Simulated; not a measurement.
# Cu2Cl2O2, a composed functional: a self-consistent calculation at fixed positions

Program: an electronic-structure code (development build), plane waves with its own PAW datasets. The cell is a known structure type with other elements put in, at an estimated volume. It was generated, and needn't be a real material.

## Input

Lengths are in Å, energies in eV and positions fractional. Keys for the starting density, mixing and convergence are left out.

```yaml
crystal:
  lattice:
    - [3.699125, 0.0, 0.0]
    - [0.0, 3.298956, 0.0]
    - [0.0, 0.0, 7.837461]
  atoms:
    - { symbol: Cu, position: [0.0, 0.5, 0.122], spin: 1.0 }
    - { symbol: Cu, position: [0.5, 0.0, 0.878], spin: 1.0 }
    - { symbol: Cl, position: [0.0, 0.0, 0.32], spin: 0.0 }
    - { symbol: Cl, position: [0.5, 0.5, 0.68], spin: 0.0 }
    - { symbol: O, position: [0.0, 0.0, 0.935], spin: 0.0 }
    - { symbol: O, position: [0.5, 0.5, 0.065], spin: 0.0 }
kpoints:
  mp_grid: { grid: [5, 6, 3], shift: [0, 0, 0] }
magnetization:
  spin_polarized: true
scf:
  occupations: { method: fermi_dirac }
hamiltonian:
  pseudopotentials: { kind: paw }
  xc:
    exchange: pbe
    correlation: pbe
    exx: { coeff: 0.218, omega: 0.136 }
basis:
  ecutwfc: 420
```

## Result

- Free energy: -16539.2104 eV per cell, -2756.5351 eV per atom (its zero depends on the PAW datasets)
- Energy extrapolated to zero smearing: -16539.2042 eV per cell
- Valence electrons: 64
- k-points at the start of the run: 24
- Spin: collinear
- Total spin moment of the cell: about 4.0 μB

Electrons near each atom are the smooth valence density's integral over a sphere (radii in Å: Cu 1.40, Cl 1.28, O 0.95). The spheres may overlap, only waves up to 11 Å⁻¹ are summed, and the values aren't ionic charges. The spin moments are the program's own, from other spheres that don't overlap.

| Atom | Electrons | Spin moment, μB |
|---|---|---|
| Cu 1 | 19.02 | 0.97 |
| Cu 2 | 19.02 | 0.97 |
| Cl 3 | 6.22 | 0.28 |
| Cl 4 | 6.22 | 0.28 |
| O 5 | 5.62 | 0.66 |
| O 6 | 5.62 | 0.66 |

Long-wave Fourier components of the smooth valence density, as its integral over the cell times exp(-iG·r), in electrons:

| h k l | d, Å | Re | Im |
|---|---|---|---|
| 0 0 1 | 7.838 | 31.1 | 0.00 |
| 0 0 2 | 3.919 | 2.09 | 0.00 |
| 1 0 1 | 3.345 | 0.00 | -24.2 |
| 1 0 -1 | 3.345 | 0.00 | 24.2 |
| 0 1 1 | 3.041 | 0.00 | 17.1 |
| 0 1 -1 | 3.041 | 0.00 | -17.1 |
| 1 0 2 | 2.690 | 0.00 | -16.9 |
| 1 0 -2 | 2.690 | 0.00 | 16.9 |
| 0 0 3 | 2.612 | -9.80 | 0.00 |
| 0 1 2 | 2.524 | 0.00 | 36.0 |
| 0 1 -2 | 2.524 | 0.00 | -36.0 |
| 1 1 0 | 2.462 | -13.5 | 0.00 |
| 1 -1 0 | 2.462 | -13.5 | 0.00 |
| 1 1 1 | 2.349 | -13.4 | 0.00 |

This state isn't known to be the ground state.
